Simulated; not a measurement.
# ReAg2Cl6, a composed functional: a self-consistent calculation at fixed positions

Program: an electronic-structure code (development build), plane waves with its own PAW datasets. The cell is strained, with displaced atoms. It was generated, and needn't be a real material.

## Input

Lengths are in Å, energies in eV and positions fractional. Keys for the starting density, mixing and convergence are left out.

```yaml
crystal:
  lattice:
    - [6.693469, -0.015736, 0.004924]
    - [-3.360363, 5.784861, -0.001833]
    - [-3.3471, 1.934149, 5.652469]
  atoms:
    - { symbol: Re, position: [0.482797, 0.4677, 0.537253] }
    - { symbol: Ag, position: [0.762975, 0.227817, 0.292831] }
    - { symbol: Ag, position: [0.186479, 0.786678, 0.654034] }
    - { symbol: Cl, position: [0.398826, 0.317511, 0.241794] }
    - { symbol: Cl, position: [0.645095, 0.912091, 0.201916] }
    - { symbol: Cl, position: [0.143419, 0.661301, 0.214164] }
    - { symbol: Cl, position: [0.616982, 0.707413, 0.759178] }
    - { symbol: Cl, position: [0.219947, 0.11644, 0.726871] }
    - { symbol: Cl, position: [0.795138, 0.359567, 0.694238] }
kpoints:
  mp_grid: { grid: [4, 4, 3], shift: [0.5, 0.0, 0.0] }
magnetization:
  spin_polarized: false
scf:
  occupations: { method: gaussian, width: 0.0908 }
  lower_state_search: "off"
hamiltonian:
  pseudopotentials: { kind: paw }
  xc: { exchange: { slater: 0.45, rpw86: 0.55 }, correlation: vwn5 }
basis:
  ecutwfc: 420
```

## Result

- Free energy: -32508.5594 eV per cell, -3612.0622 eV per atom (its zero depends on the PAW datasets)
- Energy extrapolated to zero smearing: -32508.5271 eV per cell
- Valence electrons: 95
- k-points at the start of the run: 24
- Spin: not polarised

Electrons near each atom are the smooth valence density's integral over a sphere (radii in Å: Re 1.40, Ag 1.40, Cl 1.28). The spheres may overlap, only waves up to 11 Å⁻¹ are summed, and the values aren't ionic charges.

| Atom | Electrons |
|---|---|
| Re 1 | 13.65 |
| Ag 2 | 18.12 |
| Ag 3 | 17.86 |
| Cl 4 | 6.24 |
| Cl 5 | 6.34 |
| Cl 6 | 6.15 |
| Cl 7 | 6.23 |
| Cl 8 | 6.28 |
| Cl 9 | 6.36 |

Long-wave Fourier components of the smooth valence density, as its integral over the cell times exp(-iG·r), in electrons:

| h k l | d, Å | Re | Im |
|---|---|---|---|
| 0 0 1 | 5.655 | -24.9 | 0.21 |
| 1 -1 -1 | 5.489 | -15.9 | -4.33 |
| 1 0 0 | 5.473 | -10.3 | 0.30 |
| 0 1 0 | 5.468 | -7.11 | -2.74 |
| 1 -1 0 | 4.792 | -14.4 | -7.27 |
| 0 1 1 | 4.775 | -13.6 | -0.36 |
| 1 0 -1 | 4.773 | -15.3 | 0.90 |
| 1 -1 -2 | 3.422 | 29.9 | -2.83 |
| 1 0 1 | 3.422 | 23.4 | 7.09 |
| 0 1 -1 | 3.418 | 27.5 | 2.28 |
| 2 -1 -1 | 3.347 | 26.6 | 4.80 |
| 1 -2 -1 | 3.345 | 18.6 | -0.71 |
| 1 1 0 | 3.331 | 30.5 | 4.68 |
| 1 -1 1 | 2.930 | 12.9 | 14.5 |

This state isn't known to be the ground state.
